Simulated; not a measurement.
# Pt4I2Se6, r2SCAN: a self-consistent calculation at fixed positions

Program: an electronic-structure code (development build), plane waves with its own PAW datasets. The cell is a known structure type with other elements put in, at an estimated volume. It was generated, and needn't be a real material.

## Input

Lengths are in Å, energies in eV and positions fractional. Keys for the starting density, mixing and convergence are left out.

```yaml
crystal:
  lattice:
    - [7.723519, 0.0, 0.0]
    - [0.0, 7.723519, 0.0]
    - [0.0, 0.0, 5.566354]
  atoms:
    - { symbol: Pt, position: [0.0, 0.0, 0.0] }
    - { symbol: Pt, position: [0.5, 0.0, 0.0] }
    - { symbol: Pt, position: [0.0, 0.5, 0.0] }
    - { symbol: Pt, position: [0.5, 0.5, 0.0] }
    - { symbol: I, position: [0.33333, 0.66667, 0.3507] }
    - { symbol: I, position: [0.66667, 0.33333, 0.6493] }
    - { symbol: Se, position: [0.8196, 0.1804, 0.2492] }
    - { symbol: Se, position: [0.8196, 0.6392, 0.2492] }
    - { symbol: Se, position: [0.3608, 0.1804, 0.2492] }
    - { symbol: Se, position: [0.1804, 0.8196, 0.7508] }
    - { symbol: Se, position: [0.6392, 0.8196, 0.7508] }
    - { symbol: Se, position: [0.1804, 0.3608, 0.7508] }
kpoints:
  mp_grid: { grid: [3, 3, 3], shift: [0.0, 0.0, 0.0] }
magnetization:
  spin_polarized: false
scf:
  occupations: { method: methfessel_paxton, width: 0.0892 }
  lower_state_search: "off"
hamiltonian:
  pseudopotentials: { kind: paw }
  xc: r2scan
basis:
  ecutwfc: 500
```

## Result

- Free energy: -98064.8308 eV per cell, -8172.0692 eV per atom (its zero depends on the PAW datasets)
- Energy extrapolated to zero smearing: -98064.8323 eV per cell
- Valence electrons: 202
- k-points at the start of the run: 10
- Spin: not polarised

Electrons near each atom are the smooth valence density's integral over a sphere (radii in Å: Pt 1.40, I 1.40, Se 1.40). The spheres may overlap, only waves up to 11 Å⁻¹ are summed, and the values aren't ionic charges.

| Atom | Electrons |
|---|---|
| Pt 1 | 16.76 |
| Pt 2 | 17.06 |
| Pt 3 | 17.06 |
| Pt 4 | 16.73 |
| I 5 | 15.01 |
| I 6 | 15.01 |
| Se 7 | 14.84 |
| Se 8 | 14.96 |
| Se 9 | 14.96 |
| Se 10 | 14.84 |
| Se 11 | 14.96 |
| Se 12 | 14.96 |

Long-wave Fourier components of the smooth valence density, as its integral over the cell times exp(-iG·r), in electrons:

| h k l | d, Å | Re | Im |
|---|---|---|---|
| 0 1 0 | 7.723 | -9.31 | 0.00 |
| 1 0 0 | 7.723 | -9.31 | 0.00 |
| 0 0 1 | 5.566 | 45.0 | 0.00 |
| 1 1 0 | 5.461 | 2.21 | 0.00 |
| 1 -1 0 | 5.461 | -8.37 | 0.00 |
| 0 1 1 | 4.516 | -1.37 | 0.00 |
| 0 1 -1 | 4.516 | 17.0 | 0.00 |
| 1 0 1 | 4.516 | 17.0 | 0.00 |
| 1 0 -1 | 4.516 | -1.37 | 0.00 |
| 1 1 1 | 3.898 | -14.4 | 0.00 |
| 1 1 -1 | 3.898 | -14.4 | 0.00 |
| 1 -1 1 | 3.898 | -1.98 | 0.00 |
| 1 -1 -1 | 3.898 | 16.0 | 0.00 |
| 0 2 0 | 3.862 | 4.14 | 0.00 |

This state isn't known to be the ground state.
